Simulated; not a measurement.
# Au4Yb4, BLYP: a self-consistent calculation at fixed positions

Program: an electronic-structure code (development build), plane waves with its own PAW datasets. The cell is a known structure type with other elements put in, at an estimated volume. It was generated, and needn't be a real material.

## Input

Lengths are in Å, energies in eV and positions fractional. Keys for the starting density, mixing and convergence are left out.

```yaml
crystal:
  lattice:
    - [7.6192392, 0.0, 0.0]
    - [0.0, 4.68799046, 0.0]
    - [0.0, 0.0, 6.05423322]
  atoms:
    - { symbol: Au, position: [0.041, 0.25, 0.603], spin: 0.0 }
    - { symbol: Au, position: [0.459, 0.75, 0.103], spin: 0.0 }
    - { symbol: Au, position: [0.541, 0.25, 0.897], spin: 0.0 }
    - { symbol: Au, position: [0.959, 0.75, 0.397], spin: 0.0 }
    - { symbol: Yb, position: [0.167, 0.25, 0.147], spin: 1.0 }
    - { symbol: Yb, position: [0.333, 0.75, 0.647], spin: 1.0 }
    - { symbol: Yb, position: [0.667, 0.25, 0.353], spin: 1.0 }
    - { symbol: Yb, position: [0.833, 0.75, 0.853], spin: 1.0 }
kpoints:
  mp_grid: { grid: [3, 4, 3], shift: [0.5, 0.0, 0.5] }
magnetization:
  spin_polarized: true
scf:
  occupations: { method: fermi_dirac }
  lower_state_search: "off"
hamiltonian:
  pseudopotentials: { kind: paw }
  xc: blyp
basis:
  ecutwfc: 420
```

## Result

- Free energy: -107984.5076 eV per cell, -13498.0634 eV per atom (its zero depends on the PAW datasets)
- Energy extrapolated to zero smearing: -107984.2953 eV per cell
- Valence electrons: 172
- k-points at the start of the run: 12
- Spin: collinear, with every site's spin moment under 0.01 μB

Electrons near each atom are the smooth valence density's integral over a sphere (radii in Å: Au 1.40, Yb 1.40). The spheres may overlap, only waves up to 11 Å⁻¹ are summed, and the values aren't ionic charges.

| Atom | Electrons |
|---|---|
| Au 1 | 17.93 |
| Au 2 | 17.93 |
| Au 3 | 17.93 |
| Au 4 | 17.93 |
| Yb 5 | 21.99 |
| Yb 6 | 21.99 |
| Yb 7 | 21.99 |
| Yb 8 | 21.99 |

Long-wave Fourier components of the smooth valence density, as the integral over the cell of the density times exp(-iG·r), in electrons:

| h k l | d, Å | Re | Im |
|---|---|---|---|
| 1 0 1 | 4.740 | -23.9 | 0.00 |
| 1 0 -1 | 4.740 | -23.9 | 0.00 |
| 2 0 0 | 3.810 | 11.3 | 0.00 |
| 0 1 1 | 3.707 | -25.2 | 0.00 |
| 0 1 -1 | 3.707 | 25.2 | 0.00 |
| 1 1 1 | 3.333 | -26.0 | 0.00 |
| 1 1 -1 | 3.333 | -26.0 | 0.00 |
| 1 -1 1 | 3.333 | 26.0 | 0.00 |
| 1 -1 -1 | 3.333 | 26.0 | 0.00 |
| 2 0 1 | 3.224 | -32.3 | 0.00 |
| 2 0 -1 | 3.224 | 32.3 | 0.00 |
| 0 0 2 | 3.027 | -5.43 | 0.00 |
| 2 1 0 | 2.957 | -79.3 | 0.00 |
| 2 -1 0 | 2.957 | 79.3 | 0.00 |

This state isn't known to be the ground state.
